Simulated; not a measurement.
# Pd2Rb2Cd4, r2SCAN: a self-consistent calculation at fixed positions

Program: an electronic-structure code (development build), plane waves with its own PAW datasets. The cell is a known structure type with other elements put in, at an estimated volume. It was generated, and needn't be a real material.

## Input

Lengths are in Å, energies in eV and positions fractional. Keys for the starting density, mixing and convergence are left out.

```yaml
crystal:
  lattice:
    - [4.81993, 0.0, 0.0]
    - [2.409965, -5.582322, 0.0]
    - [0.0, 0.0, -7.75695]
  atoms:
    - { symbol: Pd, position: [0.70764, 0.58472, 0.75] }
    - { symbol: Pd, position: [0.29236, 0.41528, 0.25] }
    - { symbol: Rb, position: [0.42454, 0.15092, 0.75] }
    - { symbol: Rb, position: [0.57546, 0.84908, 0.25] }
    - { symbol: Cd, position: [0.13949, 0.72102, 0.94872] }
    - { symbol: Cd, position: [0.86051, 0.27898, 0.44872] }
    - { symbol: Cd, position: [0.86051, 0.27898, 0.05128] }
    - { symbol: Cd, position: [0.13949, 0.72102, 0.55128] }
kpoints:
  mp_grid: { grid: [4, 3, 3], shift: [0.0, 0.5, 0.5] }
magnetization:
  spin_polarized: false
scf:
  occupations: { method: fermi_dirac }
  lower_state_search: "off"
hamiltonian:
  pseudopotentials: { kind: paw }
  xc: r2scan
basis:
  ecutwfc: 500
```

## Result

- Free energy: -53601.1191 eV per cell, -6700.1399 eV per atom (its zero depends on the PAW datasets)
- Energy extrapolated to zero smearing: -53601.0669 eV per cell
- Valence electrons: 134
- k-points at the start of the run: 14
- Spin: not polarised

Electrons near each atom are the smooth valence density's integral over a sphere (radii in Å: Pd 1.40, Rb 1.40, Cd 1.40). The spheres may overlap, only waves up to 11 Å⁻¹ are summed, and the values aren't ionic charges.

| Atom | Electrons |
|---|---|
| Pd 1 | 17.21 |
| Pd 2 | 17.21 |
| Rb 3 | 7.52 |
| Rb 4 | 7.52 |
| Cd 5 | 18.70 |
| Cd 6 | 18.70 |
| Cd 7 | 18.70 |
| Cd 8 | 18.70 |

Long-wave Fourier components of the smooth valence density, as its integral over the cell times exp(-iG·r), in electrons:

| h k l | d, Å | Re | Im |
|---|---|---|---|
| 0 1 0 | 5.582 | -32.0 | 0.00 |
| 0 1 1 | 4.531 | -25.7 | 0.00 |
| 0 1 -1 | 4.531 | 25.7 | 0.00 |
| 1 0 0 | 4.425 | 23.6 | 0.00 |
| 1 1 0 | 4.425 | 23.6 | 0.00 |
| 0 0 2 | 3.878 | 11.1 | 0.00 |
| 1 0 1 | 3.844 | -6.62 | 0.00 |
| 1 0 -1 | 3.844 | 6.62 | 0.00 |
| 1 1 1 | 3.844 | 6.62 | 0.00 |
| 1 1 -1 | 3.844 | -6.62 | 0.00 |
| 0 1 2 | 3.185 | 7.79 | 0.00 |
| 0 1 -2 | 3.185 | 7.79 | 0.00 |
| 1 2 0 | 2.946 | -30.9 | 0.00 |
| 1 -1 0 | 2.946 | -30.9 | 0.00 |

This state isn't known to be the ground state.
